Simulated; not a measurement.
# SbNi2Li3O6, a composed functional: a self-consistent calculation at fixed positions

Program: an electronic-structure code (development build), plane waves with its own PAW datasets. The cell is strained, with displaced atoms. It was generated, and needn't be a real material.

## Input

Lengths are in Å, energies in eV and positions fractional. Keys for the starting density, mixing and convergence are left out.

```yaml
crystal:
  lattice:
    - [2.536359, 4.37051, 0.002989]
    - [2.512791, -4.356889, 0.035835]
    - [1.657049, 0.022355, -4.769546]
  atoms:
    - { symbol: Sb, position: [0.012915, 0.966447, 0.018525] }
    - { symbol: Ni, position: [0.386953, 0.667898, 0.050493] }
    - { symbol: Ni, position: [0.63296, 0.304558, 0.979334] }
    - { symbol: Li, position: [0.11751, 0.76811, 0.527497] }
    - { symbol: Li, position: [0.843189, 0.131162, 0.437093] }
    - { symbol: Li, position: [0.469764, 0.494433, 0.503424] }
    - { symbol: O, position: [0.747809, 0.746144, 0.796185] }
    - { symbol: O, position: [0.256475, 0.217779, 0.196267] }
    - { symbol: O, position: [0.361008, 0.072694, 0.776698] }
    - { symbol: O, position: [0.876728, 0.565451, 0.25017] }
    - { symbol: O, position: [0.57813, 0.899686, 0.255288] }
    - { symbol: O, position: [0.097217, 0.442869, 0.746062] }
kpoints:
  mp_grid: { grid: [4, 4, 4], shift: [0.5, 0.0, 0.0] }
magnetization:
  spin_polarized: false
scf:
  occupations: { method: fermi_dirac, width: 0.0345 }
  lower_state_search: "off"
hamiltonian:
  pseudopotentials: { kind: paw }
  xc:
    exchange: { pbe: { weight: 1.0, kappa: 0.856, mu: 0.2076 } }
    correlation: pbe
basis:
  ecutwfc: 420
```

## Result

- Free energy: -22155.9321 eV per cell, -1846.3277 eV per atom (its zero depends on the PAW datasets)
- Energy extrapolated to zero smearing: -22155.9057 eV per cell
- Valence electrons: 96
- k-points at the start of the run: 32
- Spin: not polarised

Electrons near each atom are the smooth valence density's integral over a sphere (radii in Å: Sb 1.40, Ni 1.38, Li 1.40, O 0.95). The spheres may overlap, only waves up to 11 Å⁻¹ are summed, and the values aren't ionic charges.

| Atom | Electrons |
|---|---|
| Sb 1 | 15.08 |
| Ni 2 | 18.63 |
| Ni 3 | 18.43 |
| Li 4 | 3.90 |
| Li 5 | 3.69 |
| Li 6 | 3.69 |
| O 7 | 5.82 |
| O 8 | 5.97 |
| O 9 | 5.93 |
| O 10 | 5.77 |
| O 11 | 5.83 |
| O 12 | 5.62 |

Long-wave Fourier components of the smooth valence density, as its integral over the cell times exp(-iG·r), in electrons:

| h k l | d, Å | Re | Im |
|---|---|---|---|
| 0 0 1 | 4.782 | 39.3 | -4.60 |
| 1 -1 0 | 4.364 | 2.49 | -3.14 |
| 1 0 0 | 4.199 | -10.6 | -0.52 |
| 0 1 0 | 4.189 | -2.45 | 2.83 |
| 1 0 1 | 3.726 | -12.0 | 2.92 |
| 0 1 1 | 3.701 | 4.25 | -1.48 |
| 1 -1 1 | 3.236 | 8.15 | -4.52 |
| 1 -1 -1 | 3.211 | -3.97 | -2.83 |
| 0 1 -1 | 2.791 | -5.12 | -0.10 |
| 1 0 -1 | 2.785 | -10.3 | -2.15 |
| 2 -1 0 | 2.488 | 21.6 | -8.02 |
| 1 -2 0 | 2.482 | 29.6 | -8.03 |
| 1 1 1 | 2.481 | 18.7 | -3.89 |
| 1 0 2 | 2.392 | -20.1 | 2.44 |

This state isn't known to be the ground state.
